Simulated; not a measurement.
# Se4Er2Rb2, PBE: a self-consistent calculation at fixed positions

Program: an electronic-structure code (development build), plane waves with its own PAW datasets. The cell is strained, with displaced atoms. It was generated, and needn't be a real material.

## Input

Lengths are in Å, energies in eV and positions fractional. Keys for the starting density, mixing and convergence are left out.

```yaml
crystal:
  lattice:
    - [6.137696, 3.68819, 0.014502]
    - [-2.015499, 3.635535, -0.010426]
    - [2.069478, 1.220239, 7.916362]
  atoms:
    - { symbol: Se, position: [0.249809, 0.532704, 0.681465] }
    - { symbol: Se, position: [0.74096, 0.036561, 0.703172] }
    - { symbol: Se, position: [0.250374, 0.991347, 0.314096] }
    - { symbol: Se, position: [0.696662, 0.526512, 0.30634] }
    - { symbol: Er, position: [0.013774, 0.538734, 0.504038] }
    - { symbol: Er, position: [0.487081, 0.024136, 0.520535] }
    - { symbol: Rb, position: [0.998281, 0.974667, 0.010853] }
    - { symbol: Rb, position: [0.495457, 0.46315, 0.023836] }
kpoints:
  mp_grid: { grid: [3, 4, 3], shift: [0.5, 0.0, 0.5] }
magnetization:
  spin_polarized: false
scf:
  occupations: { method: gaussian, width: 0.2332 }
  lower_state_search: "off"
hamiltonian:
  pseudopotentials: { kind: paw }
  xc: pbe
basis:
  ecutwfc: 420
```

## Result

- Free energy: -52594.5985 eV per cell, -6574.3248 eV per atom (its zero depends on the PAW datasets)
- Energy extrapolated to zero smearing: -52594.0934 eV per cell
- Valence electrons: 126
- k-points at the start of the run: 19
- Spin: not polarised

Electrons near each atom are the smooth valence density's integral over a sphere (radii in Å: Se 1.40, Er 1.40, Rb 1.40). The spheres may overlap, only waves up to 11 Å⁻¹ are summed, and the values aren't ionic charges.

| Atom | Electrons |
|---|---|
| Se 1 | 15.22 |
| Se 2 | 15.08 |
| Se 3 | 15.14 |
| Se 4 | 15.05 |
| Er 5 | 20.01 |
| Er 6 | 20.06 |
| Rb 7 | 7.46 |
| Rb 8 | 7.51 |

Long-wave Fourier components of the smooth valence density, as its integral over the cell times exp(-iG·r), in electrons:

| h k l | d, Å | Re | Im |
|---|---|---|---|
| 0 0 1 | 7.911 | -47.0 | 1.55 |
| 1 0 0 | 6.844 | -5.78 | -4.25 |
| 1 0 1 | 6.139 | 0.84 | 8.26 |
| 1 0 -1 | 4.558 | 2.56 | 3.34 |
| 0 1 0 | 4.154 | 0.49 | 3.70 |
| 1 0 2 | 3.963 | 2.79 | -3.53 |
| 0 0 2 | 3.956 | 6.25 | -6.79 |
| 0 1 -1 | 3.686 | -2.14 | -5.70 |
| 0 1 1 | 3.670 | 3.91 | -0.41 |
| 1 1 0 | 3.607 | -14.0 | 8.32 |
| 2 0 1 | 3.540 | -10.6 | 2.48 |
| 1 -1 0 | 3.498 | -22.0 | -7.12 |
| 1 1 1 | 3.485 | -6.38 | -5.44 |
| 2 0 0 | 3.422 | -4.16 | -8.50 |

This state isn't known to be the ground state.
